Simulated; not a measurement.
# O6C3H3, r2SCAN: a self-consistent calculation at fixed positions

Program: an electronic-structure code (development build), plane waves with its own PAW datasets. The cell is a crystal's, with a point defect. It was generated, and needn't be a real material.

## Input

Lengths are in Å, energies in eV and positions fractional. Keys for the starting density, mixing and convergence are left out.

```yaml
crystal:
  lattice:
    - [-0.121952, 0.007833, 4.026202]
    - [-5.422265, 3.047235, 1.506889]
    - [-0.026835, -6.062707, 1.33028]
  atoms:
    - { symbol: O, position: [0.218923, 0.019915, 0.270224] }
    - { symbol: O, position: [0.477938, 0.723617, 0.737262] }
    - { symbol: O, position: [0.225646, 0.241871, 0.010342] }
    - { symbol: O, position: [0.905558, 0.620172, 0.005093] }
    - { symbol: O, position: [0.903993, 0.027762, 0.600102] }
    - { symbol: O, position: [0.490478, 0.402437, 0.403266] }
    - { symbol: C, position: [0.20699, 0.440503, 0.982001] }
    - { symbol: C, position: [0.178343, 0.018054, 0.461537] }
    - { symbol: C, position: [0.656601, 0.517126, 0.530184] }
    - { symbol: H, position: [0.391993, 0.53806, 0.027721] }
    - { symbol: H, position: [0.411878, 0.977621, 0.515188] }
    - { symbol: H, position: [0.940453, 0.44517, 0.445474] }
kpoints:
  mp_grid: { grid: [5, 4, 4], shift: [0.0, 0.5, 0.0] }
magnetization:
  spin_polarized: false
scf:
  occupations: { method: fermi_dirac }
  lower_state_search: "off"
hamiltonian:
  pseudopotentials: { kind: paw }
  xc: r2scan
basis:
  ecutwfc: 500
```

## Result

- Free energy: -4200.9758 eV per cell, -350.0813 eV per atom (its zero depends on the PAW datasets)
- Energy extrapolated to zero smearing: -4200.8309 eV per cell
- Valence electrons: 51
- k-points at the start of the run: 40
- Spin: not polarised

Electrons near each atom are the smooth valence density's integral over a sphere (radii in Å: O 0.95, C 1.06, H 0.66). The spheres may overlap, only waves up to 11 Å⁻¹ are summed, and the values aren't ionic charges.

| Atom | Electrons |
|---|---|
| O 1 | 5.98 |
| O 2 | 5.76 |
| O 3 | 5.66 |
| O 4 | 5.63 |
| O 5 | 5.90 |
| O 6 | 5.80 |
| C 7 | 4.80 |
| C 8 | 6.17 |
| C 9 | 5.49 |
| H 10 | 0.81 |
| H 11 | 0.85 |
| H 12 | 0.93 |

Long-wave Fourier components of the smooth valence density, as its integral over the cell times exp(-iG·r), in electrons:

| h k l | d, Å | Re | Im |
|---|---|---|---|
| 0 1 0 | 5.367 | -1.78 | -2.23 |
| 0 1 -1 | 5.290 | -0.91 | 2.13 |
| 0 0 1 | 5.271 | -2.77 | -0.54 |
| 1 1 0 | 3.763 | 0.55 | -7.86 |
| 1 0 1 | 3.673 | -0.59 | -7.28 |
| 1 0 0 | 3.621 | -0.03 | -8.03 |
| 1 1 1 | 3.109 | -16.6 | 5.43 |
| 0 2 -1 | 3.088 | -15.5 | 1.41 |
| 0 1 1 | 3.076 | -12.9 | -0.51 |
| 0 1 -2 | 3.033 | -11.6 | -1.76 |
| 1 1 -1 | 3.018 | -16.0 | 1.78 |
| 1 -1 1 | 2.959 | -14.9 | 0.23 |
| 1 2 0 | 2.727 | 8.33 | -5.64 |
| 1 2 -1 | 2.686 | 9.23 | -4.42 |

This state isn't known to be the ground state.
